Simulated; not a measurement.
# Rb2F8Au2, PBE: a self-consistent calculation at fixed positions

Program: an electronic-structure code (development build), plane waves with its own PAW datasets. The cell is disordered. It was generated, and needn't be a real material.

## Input

Lengths are in Å, energies in eV and positions fractional. Keys for the starting density, mixing and convergence are left out.

```yaml
crystal:
  lattice:
    - [6.304673, 0.459909, -0.12642]
    - [-0.281549, 5.903727, -0.196289]
    - [-0.889202, -0.553844, 6.466096]
  atoms:
    - { symbol: Rb, position: [0.714856, 0.535827, 0.099592] }
    - { symbol: Rb, position: [0.897606, 0.086452, 0.536942] }
    - { symbol: F, position: [0.1768, 0.371217, 0.343221] }
    - { symbol: F, position: [0.165772, 0.684792, 0.415274] }
    - { symbol: F, position: [0.188045, 0.265679, 0.063017] }
    - { symbol: F, position: [0.283463, 0.946559, 0.334814] }
    - { symbol: F, position: [0.756056, 0.589762, 0.568349] }
    - { symbol: F, position: [0.4663, 0.284655, 0.35642] }
    - { symbol: F, position: [0.924462, 0.02678, 0.05347] }
    - { symbol: F, position: [0.252345, 0.579563, 0.153665] }
    - { symbol: Au, position: [0.106149, 0.606524, 0.790124] }
    - { symbol: Au, position: [0.464038, 0.829131, 0.676648] }
kpoints:
  mp_grid: { grid: [3, 3, 3], shift: [0.0, 0.5, 0.5] }
magnetization:
  spin_polarized: false
scf:
  occupations: { method: fermi_dirac }
  lower_state_search: "off"
hamiltonian:
  pseudopotentials: { kind: paw }
  xc: pbe
basis:
  ecutwfc: 420
```

## Result

- Free energy: -39283.2859 eV per cell, -3273.6072 eV per atom (its zero depends on the PAW datasets)
- Energy extrapolated to zero smearing: -39283.1328 eV per cell
- Valence electrons: 112
- k-points at the start of the run: 14
- Spin: not polarised

Electrons near each atom are the smooth valence density's integral over a sphere (radii in Å: Rb 1.40, F 0.96, Au 1.40). The spheres may overlap, only waves up to 11 Å⁻¹ are summed, and the values aren't ionic charges.

| Atom | Electrons |
|---|---|
| Rb 1 | 7.43 |
| Rb 2 | 7.44 |
| F 3 | 6.45 |
| F 4 | 6.49 |
| F 5 | 6.43 |
| F 6 | 6.46 |
| F 7 | 6.58 |
| F 8 | 6.48 |
| F 9 | 6.51 |
| F 10 | 6.49 |
| Au 11 | 17.47 |
| Au 12 | 17.49 |

Long-wave Fourier components of the smooth valence density, as its integral over the cell times exp(-iG·r), in electrons:

| h k l | d, Å | Re | Im |
|---|---|---|---|
| 0 0 1 | 6.427 | -11.2 | 1.41 |
| 1 0 0 | 6.240 | 8.02 | -25.4 |
| 0 1 0 | 5.877 | -13.6 | 18.6 |
| 1 0 -1 | 4.883 | 19.3 | 0.44 |
| 0 1 -1 | 4.591 | 18.7 | -8.01 |
| 1 1 0 | 4.296 | -3.25 | 2.01 |
| 1 -1 0 | 4.261 | -13.5 | 11.8 |
| 1 0 1 | 4.158 | 2.96 | -0.23 |
| 0 1 1 | 4.121 | -30.0 | -6.35 |
| 1 1 -1 | 3.930 | -5.08 | 12.9 |
| 1 -1 -1 | 3.602 | 18.0 | 24.0 |
| 1 -1 1 | 3.502 | 0.89 | -15.1 |
| 1 1 1 | 3.296 | 6.09 | -0.05 |
| 0 0 2 | 3.213 | -6.12 | -7.00 |

This state isn't known to be the ground state.
